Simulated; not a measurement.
# Ca15O16, PBEsol +U: a self-consistent calculation at fixed positions

Program: an electronic-structure code (development build), plane waves with its own PAW datasets. The cell is a crystal's, with a point defect. It was generated, and needn't be a real material.

## Input

Lengths are in Å, energies in eV and positions fractional. Keys for the starting density, mixing and convergence are left out.

```yaml
crystal:
  lattice:
    - [-4.78762923, 4.78762923, 4.78762923]
    - [4.78762923, -4.78762923, 4.78762923]
    - [4.78762923, 4.78762923, -4.78762923]
  atoms:
    - { symbol: Ca, position: [0.0, 0.25, 0.75] }
    - { symbol: Ca, position: [0.0, 0.5, 0.5] }
    - { symbol: Ca, position: [0.0, 0.75, 0.25] }
    - { symbol: Ca, position: [0.25, 0.0, 0.75] }
    - { symbol: Ca, position: [0.25, 0.25, 0.5] }
    - { symbol: Ca, position: [0.25, 0.5, 0.25] }
    - { symbol: Ca, position: [0.25, 0.75, 0.0] }
    - { symbol: Ca, position: [0.5, 0.0, 0.5] }
    - { symbol: Ca, position: [0.5, 0.25, 0.25] }
    - { symbol: Ca, position: [0.5, 0.5, 0.0] }
    - { symbol: Ca, position: [0.5, 0.75, 0.75] }
    - { symbol: Ca, position: [0.75, 0.0, 0.25] }
    - { symbol: Ca, position: [0.75, 0.25, 0.0] }
    - { symbol: Ca, position: [0.75, 0.5, 0.75] }
    - { symbol: Ca, position: [0.75, 0.75, 0.5] }
    - { symbol: O, position: [0.5, 0.5, 0.5] }
    - { symbol: O, position: [0.5, 0.75, 0.25] }
    - { symbol: O, position: [0.5, 0.0, 0.0] }
    - { symbol: O, position: [0.5, 0.25, 0.75] }
    - { symbol: O, position: [0.75, 0.5, 0.25] }
    - { symbol: O, position: [0.75, 0.75, 0.0] }
    - { symbol: O, position: [0.75, 0.0, 0.75], spin: -1.18 }
    - { symbol: O, position: [0.75, 0.25, 0.5] }
    - { symbol: O, position: [0.0, 0.5, 0.0] }
    - { symbol: O, position: [0.0, 0.75, 0.75] }
    - { symbol: O, position: [0.0, 0.0, 0.5] }
    - { symbol: O, position: [0.0, 0.25, 0.25] }
    - { symbol: O, position: [0.25, 0.5, 0.75] }
    - { symbol: O, position: [0.25, 0.75, 0.5] }
    - { symbol: O, position: [0.25, 0.0, 0.25], spin: -1.18 }
    - { symbol: O, position: [0.25, 0.25, 0.0] }
kpoints:
  mp_grid: { grid: [3, 3, 3], shift: [0.0, 0.0, 0.0] }
magnetization:
  spin_polarized: true
scf:
  occupations: { method: fermi_dirac }
  lower_state_search: "off"
hamiltonian:
  pseudopotentials: { kind: paw }
  xc: pbesol
  hubbard:
    projectors: all-electron-ortho-atomic
    sites: [{ species: O, l: p, u_eff: 5.77 }]
basis:
  ecutwfc: 420
```

## Result

- Free energy: -35903.8604 eV per cell, -1158.1890 eV per atom (its zero depends on the PAW datasets)
- Valence electrons: 246
- Spin: collinear

Electrons near each atom are the smooth valence density's integral over a sphere (radii in Å: Ca 1.40, O 0.95). The spheres may overlap, only waves up to 11 Å⁻¹ are summed, and the values aren't ionic charges. The spin moments are the program's own, from other spheres that don't overlap.

| Atom | Electrons | Spin moment, μB |
|---|---|---|
| Ca 1 | 8.62 | 0.00 |
| Ca 2 | 8.65 | 0.00 |
| Ca 3 | 8.62 | 0.00 |
| Ca 4 | 8.63 | 0.00 |
| Ca 5 | 8.62 | 0.00 |
| Ca 6 | 8.63 | 0.00 |
| Ca 7 | 8.62 | 0.00 |
| Ca 8 | 8.60 | -0.03 |
| Ca 9 | 8.62 | 0.00 |
| Ca 10 | 8.65 | 0.00 |
| Ca 11 | 8.62 | 0.00 |
| Ca 12 | 8.63 | 0.00 |
| Ca 13 | 8.62 | 0.00 |
| Ca 14 | 8.63 | 0.00 |
| Ca 15 | 8.62 | 0.00 |
| O 16 | 5.73 | 0.00 |
| O 17 | 5.73 | -0.01 |
| O 18 | 5.73 | 0.00 |
| O 19 | 5.73 | -0.01 |
| O 20 | 5.73 | 0.00 |
| O 21 | 5.68 | -0.02 |
| O 22 | 5.47 | -0.85 |
| O 23 | 5.73 | -0.01 |
| O 24 | 5.73 | 0.00 |
| O 25 | 5.68 | -0.02 |
| O 26 | 5.73 | 0.00 |
| O 27 | 5.68 | -0.02 |
| O 28 | 5.73 | 0.00 |
| O 29 | 5.73 | -0.01 |
| O 30 | 5.47 | -0.85 |
| O 31 | 5.68 | -0.02 |

Long-wave Fourier components of the smooth valence density, as the integral over the cell of the density times exp(-iG·r), in electrons:

| h k l | d, Å | Re | Im |
|---|---|---|---|
| 0 0 1 | 6.771 | -8.27 | 0.00 |
| 0 1 0 | 6.771 | -9.06 | 0.00 |
| 0 1 -1 | 6.771 | -8.27 | 0.00 |
| 1 0 0 | 6.771 | -8.27 | 0.00 |
| 1 0 -1 | 6.771 | -9.06 | 0.00 |
| 1 -1 0 | 6.771 | -8.27 | 0.00 |
| 1 1 -1 | 4.788 | -8.23 | 0.00 |
| 1 -1 1 | 4.788 | -6.64 | 0.00 |
| 1 -1 -1 | 4.788 | -8.23 | 0.00 |
| 2 -1 -1 | 3.909 | -6.78 | 0.00 |
| 0 1 1 | 3.909 | -6.78 | 0.00 |
| 0 1 -2 | 3.909 | -6.22 | 0.00 |
| 0 2 -1 | 3.909 | -6.78 | 0.00 |
| 1 0 1 | 3.909 | -6.22 | 0.00 |

This state isn't known to be the ground state.
